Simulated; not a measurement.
# Ni2Au2Cu2, r2SCAN: a self-consistent calculation at fixed positions

Program: an electronic-structure code (development build), plane waves with its own PAW datasets. The cell is a known structure type with other elements put in, at an estimated volume. It was generated, and needn't be a real material.

## Input

Lengths are in Å, energies in eV and positions fractional. Keys for the starting density, mixing and convergence are left out.

```yaml
crystal:
  lattice:
    - [1.904584, 3.298835, 0.0]
    - [-1.904584, 3.298835, 0.0]
    - [0.0, 0.0, 7.204362]
  atoms:
    - { symbol: Ni, position: [0.3333, 0.3334, 0.75] }
    - { symbol: Ni, position: [0.6666, 0.6667, 0.25] }
    - { symbol: Au, position: [0.0, 0.0, 0.0] }
    - { symbol: Au, position: [0.0, 0.0, 0.5] }
    - { symbol: Cu, position: [0.3333, 0.3334, 0.25] }
    - { symbol: Cu, position: [0.6666, 0.6667, 0.75] }
kpoints:
  mp_grid: { grid: [6, 6, 3], shift: [0.0, 0.0, 0.0] }
magnetization:
  spin_polarized: false
scf:
  occupations: { method: fermi_dirac }
  lower_state_search: "off"
hamiltonian:
  pseudopotentials: { kind: paw }
  xc: r2scan
basis:
  ecutwfc: 500
```

## Result

- Free energy: -51277.4195 eV per cell, -8546.2366 eV per atom (its zero depends on the PAW datasets)
- Energy extrapolated to zero smearing: -51277.3460 eV per cell
- Valence electrons: 112
- k-points at the start of the run: 26
- Spin: not polarised

Electrons near each atom are the smooth valence density's integral over a sphere (radii in Å: Ni 1.38, Au 1.40, Cu 1.40). The spheres may overlap, only waves up to 11 Å⁻¹ are summed, and the values aren't ionic charges.

| Atom | Electrons |
|---|---|
| Ni 1 | 17.77 |
| Ni 2 | 17.77 |
| Au 3 | 17.71 |
| Au 4 | 17.71 |
| Cu 5 | 18.88 |
| Cu 6 | 18.88 |

Long-wave Fourier components of the smooth valence density, as its integral over the cell times exp(-iG·r), in electrons:

| h k l | d, Å | Re | Im |
|---|---|---|---|
| 0 0 2 | 3.602 | -33.8 | 0.00 |
| 0 1 0 | 3.299 | -4.03 | 0.01 |
| 1 0 0 | 3.299 | -4.03 | -0.01 |
| 1 1 0 | 3.299 | -4.02 | 0.00 |
| 0 1 1 | 2.999 | -1.63 | 0.00 |
| 0 1 -1 | 2.999 | 1.63 | 0.00 |
| 1 0 1 | 2.999 | -1.63 | 0.00 |
| 1 0 -1 | 2.999 | 1.63 | 0.00 |
| 1 1 1 | 2.999 | 1.63 | 0.00 |
| 1 1 -1 | 2.999 | -1.63 | 0.00 |
| 0 1 2 | 2.433 | 43.9 | -0.01 |
| 0 1 -2 | 2.433 | 43.9 | -0.01 |
| 1 0 2 | 2.433 | 43.9 | 0.01 |
| 1 0 -2 | 2.433 | 43.9 | 0.01 |

This state isn't known to be the ground state.
